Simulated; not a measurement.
# O6NiMoSr2, PBE: a self-consistent calculation at fixed positions

Program: an electronic-structure code (development build), plane waves with its own PAW datasets. The cell is disordered. It was generated, and needn't be a real material.

## Input

Lengths are in Å, energies in eV and positions fractional. Keys for the starting density, mixing and convergence are left out.

```yaml
crystal:
  lattice:
    - [4.581256, -0.136958, 0.027531]
    - [0.606518, 5.609872, 0.397837]
    - [0.738643, 0.014416, 5.325608]
  atoms:
    - { symbol: O, position: [0.720096, 0.842376, 0.863641] }
    - { symbol: O, position: [0.708493, 0.080134, 0.526565] }
    - { symbol: Ni, position: [0.928864, 0.060622, 0.1386] }
    - { symbol: Mo, position: [0.684234, 0.494441, 0.687283] }
    - { symbol: Sr, position: [0.188488, 0.830876, 0.551361] }
    - { symbol: Sr, position: [0.389398, 0.345782, 0.248973] }
    - { symbol: O, position: [0.05314, 0.42483, 0.920615] }
    - { symbol: O, position: [0.967794, 0.177081, 0.76938] }
    - { symbol: O, position: [0.353322, 0.039294, 0.939255] }
    - { symbol: O, position: [0.726245, 0.772015, 0.339242] }
kpoints:
  mp_grid: { grid: [4, 3, 4], shift: [0.0, 0.5, 0.5] }
magnetization:
  spin_polarized: false
scf:
  occupations: { method: fermi_dirac }
  lower_state_search: "off"
hamiltonian:
  pseudopotentials: { kind: paw }
  xc: pbe
basis:
  ecutwfc: 420
```

## Result

- Free energy: -21275.7647 eV per cell, -2127.5765 eV per atom (its zero depends on the PAW datasets)
- Energy extrapolated to zero smearing: -21275.5959 eV per cell
- Valence electrons: 88
- k-points at the start of the run: 24
- Spin: not polarised

Electrons near each atom are the smooth valence density's integral over a sphere (radii in Å: O 0.95, Ni 1.38, Mo 1.40, Sr 1.40). The spheres may overlap, only waves up to 11 Å⁻¹ are summed, and the values aren't ionic charges.

| Atom | Electrons |
|---|---|
| O 1 | 5.39 |
| O 2 | 5.45 |
| Ni 3 | 17.60 |
| Mo 4 | 12.36 |
| Sr 5 | 8.19 |
| Sr 6 | 8.15 |
| O 7 | 5.45 |
| O 8 | 5.47 |
| O 9 | 5.42 |
| O 10 | 5.50 |

Long-wave Fourier components of the smooth valence density, as its integral over the cell times exp(-iG·r), in electrons:

| h k l | d, Å | Re | Im |
|---|---|---|---|
| 0 1 0 | 5.623 | 14.8 | -7.37 |
| 0 0 1 | 5.305 | 4.98 | 3.34 |
| 1 0 0 | 4.526 | 11.1 | 16.5 |
| 0 1 1 | 4.016 | 4.50 | -21.0 |
| 0 1 -1 | 3.719 | 10.7 | 1.45 |
| 1 0 1 | 3.704 | 6.99 | -6.22 |
| 1 1 0 | 3.646 | 9.56 | -3.29 |
| 1 -1 0 | 3.417 | 15.4 | 8.37 |
| 1 1 1 | 3.259 | 9.87 | -8.01 |
| 1 0 -1 | 3.231 | 13.2 | -0.10 |
| 1 -1 1 | 2.950 | 14.3 | -2.22 |
| 0 2 0 | 2.811 | 12.9 | -1.50 |
| 1 1 -1 | 2.802 | -17.9 | 2.61 |
| 1 -1 -1 | 2.801 | -1.72 | 21.5 |

This state isn't known to be the ground state.
